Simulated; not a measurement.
# Rh5Sr2B4, a composed functional: a self-consistent calculation at fixed positions

Program: an electronic-structure code (development build), plane waves with its own PAW datasets. The cell is a slab in vacuum. It was generated, and needn't be a real material.

## Input

Lengths are in Å, energies in eV and positions fractional. Keys for the starting density, mixing and convergence are left out.

```yaml
crystal:
  lattice:
    - [5.601159, 0.0, 0.0]
    - [-2.715191, -5.107459, 0.0]
    - [0.0, 0.0, 21.54719473]
  atoms:
    - { symbol: Rh, position: [0.968062, 0.538721, 0.46025835] }
    - { symbol: Rh, position: [0.433638, 0.486419, 0.46590381] }
    - { symbol: Rh, position: [0.433657, 0.5228, 0.60551709] }
    - { symbol: Rh, position: [0.973929, 0.530058, 0.60007995] }
    - { symbol: Rh, position: [0.932664, 0.990269, 0.59993012] }
    - { symbol: Sr, position: [0.948663, 0.952064, 0.39885418] }
    - { symbol: Sr, position: [0.418214, 0.982113, 0.5272416] }
    - { symbol: B, position: [0.276975, 0.682272, 0.39448291] }
    - { symbol: B, position: [0.658209, 0.362633, 0.39935163] }
    - { symbol: B, position: [0.132627, 0.362488, 0.52955012] }
    - { symbol: B, position: [0.777913, 0.699557, 0.52722189] }
kpoints:
  mp_grid: { grid: [4, 4, 1], shift: [0.0, 0.0, 0.0] }
magnetization:
  spin_polarized: false
scf:
  occupations: { method: fermi_dirac, width: 0.0113 }
  lower_state_search: "off"
hamiltonian:
  pseudopotentials: { kind: paw }
  xc: { exchange: b88, correlation: pbe }
efield:
  axis: 3
  dipole_correction: true
  amplitude: -0.262
basis:
  ecutwfc: 420
```

## Result

- Free energy: -39837.2026 eV per cell, -3621.5639 eV per atom (its zero depends on the PAW datasets)
- Energy extrapolated to zero smearing: -39837.2015 eV per cell
- Valence electrons: 117
- k-points at the start of the run: 10
- Spin: not polarised

Electrons near each atom are the smooth valence density's integral over a sphere (radii in Å: Rh 1.40, Sr 1.40, B 1.15). The spheres may overlap, only waves up to 11 Å⁻¹ are summed, and the values aren't ionic charges.

| Atom | Electrons |
|---|---|
| Rh 1 | 16.65 |
| Rh 2 | 16.53 |
| Rh 3 | 16.09 |
| Rh 4 | 16.13 |
| Rh 5 | 16.09 |
| Sr 6 | 8.05 |
| Sr 7 | 8.10 |
| B 8 | 2.42 |
| B 9 | 2.49 |
| B 10 | 2.86 |
| B 11 | 2.73 |

Long-wave Fourier components of the smooth valence density, as its integral over the cell times exp(-iG·r), in electrons:

| h k l | d, Å | Re | Im |
|---|---|---|---|
| 0 0 1 | 21.547 | -101 | 15.9 |
| 0 0 2 | 10.774 | 61.6 | -23.2 |
| 0 0 3 | 7.182 | -15.1 | 17.9 |
| 0 0 4 | 5.387 | -19.9 | -1.93 |
| 0 1 0 | 5.107 | -32.7 | 11.6 |
| 0 1 1 | 4.970 | 28.2 | -13.5 |
| 0 1 -1 | 4.970 | 31.0 | -6.04 |
| 1 0 0 | 4.946 | 15.5 | -1.70 |
| 1 -1 0 | 4.877 | 12.6 | 3.75 |
| 1 0 1 | 4.820 | -12.3 | 5.74 |
| 1 0 -1 | 4.820 | -11.8 | -1.34 |
| 1 -1 1 | 4.756 | -14.7 | 1.96 |
| 1 -1 -1 | 4.756 | -4.11 | -6.72 |
| 0 1 2 | 4.615 | -19.6 | 8.40 |

This state isn't known to be the ground state.
